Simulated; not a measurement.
# Al2O4Cu2, r2SCAN +U: a self-consistent calculation at fixed positions

Program: an electronic-structure code (development build), plane waves with its own PAW datasets. The cell matches entry 1537362 of the Crystallography Open Database, at 0.982 times its volume per atom.

## Input

Lengths are in Å, energies in eV and positions fractional. Keys for the starting density, mixing and convergence are left out.

```yaml
crystal:
  lattice:
    - [11.02960548, 1.29367289, 2.43827691]
    - [5.16942375, 2.76021915, 0.0]
    - [0.69075799, -1.29367289, -2.43827691]
  atoms:
    - { symbol: Al, position: [0.0, 0.5, 0.5] }
    - { symbol: Al, position: [0.5, 0.5, 0.0] }
    - { symbol: O, position: [0.12, 0.12, 0.0] }
    - { symbol: O, position: [0.62, 0.12, 0.5] }
    - { symbol: O, position: [0.38, 0.88, 0.5] }
    - { symbol: O, position: [0.88, 0.88, 0.0] }
    - { symbol: Cu, position: [0.0, 0.0, 0.0] }
    - { symbol: Cu, position: [0.5, 0.0, 0.5] }
kpoints:
  mp_grid: { grid: [4, 7, 6], shift: [0.5, 0.5, 0.5] }
magnetization:
  spin_polarized: false
scf:
  occupations: { method: gaussian, width: 0.0986 }
hamiltonian:
  pseudopotentials: { kind: paw }
  xc: r2scan
  hubbard:
    projectors: all-electron-ortho-atomic
    sites: [{ species: Cu, l: d, u_eff: 5.13 }]
basis:
  ecutwfc: 500
```

## Result

- Free energy: -16622.4182 eV per cell, -2077.8023 eV per atom (its zero depends on the PAW datasets)
- Energy extrapolated to zero smearing: -16622.4182 eV per cell
- Valence electrons: 68
- k-points at the start of the run: 42
- Spin: not polarised

Electrons near each atom are the smooth valence density's integral over a sphere (radii in Å: Al 1.40, O 0.95, Cu 1.40). The spheres may overlap, only waves up to 11 Å⁻¹ are summed, and the values aren't ionic charges.

| Atom | Electrons |
|---|---|
| Al 1 | 4.98 |
| Al 2 | 4.98 |
| O 3 | 5.96 |
| O 4 | 5.96 |
| O 5 | 5.96 |
| O 6 | 5.96 |
| Cu 7 | 18.48 |
| Cu 8 | 18.48 |

Eigenvalues of the Hubbard occupation matrices (for one spin):

- Cu 7 3d: 0.92 0.99 0.99 1.00 1.00
- Cu 8 3d: 0.92 0.99 0.99 1.00 1.00

Long-wave Fourier components of the smooth valence density, as its integral over the cell times exp(-iG·r), in electrons:

| h k l | d, Å | Re | Im |
|---|---|---|---|
| 2 1 0 | 5.625 | 16.9 | 0.00 |
| 4 2 0 | 2.813 | 25.9 | 0.00 |
| 0 1 0 | 2.438 | 37.3 | 0.00 |
| 1 0 -1 | 2.438 | 37.3 | 0.00 |
| 1 0 1 | 2.438 | 37.3 | 0.00 |
| 2 0 0 | 2.365 | 26.9 | 0.00 |
| 1 1 1 | 2.365 | 26.9 | 0.00 |
| 1 1 -1 | 2.365 | 26.9 | 0.00 |
| 2 2 0 | 2.128 | 10.7 | 0.00 |
| 3 1 -1 | 2.128 | 10.7 | 0.00 |
| 3 1 1 | 2.128 | 10.7 | 0.00 |
| 4 1 0 | 1.990 | 13.1 | 0.00 |
| 3 2 1 | 1.990 | 13.1 | 0.00 |
| 3 2 -1 | 1.990 | 13.1 | 0.00 |

This state isn't known to be the ground state.
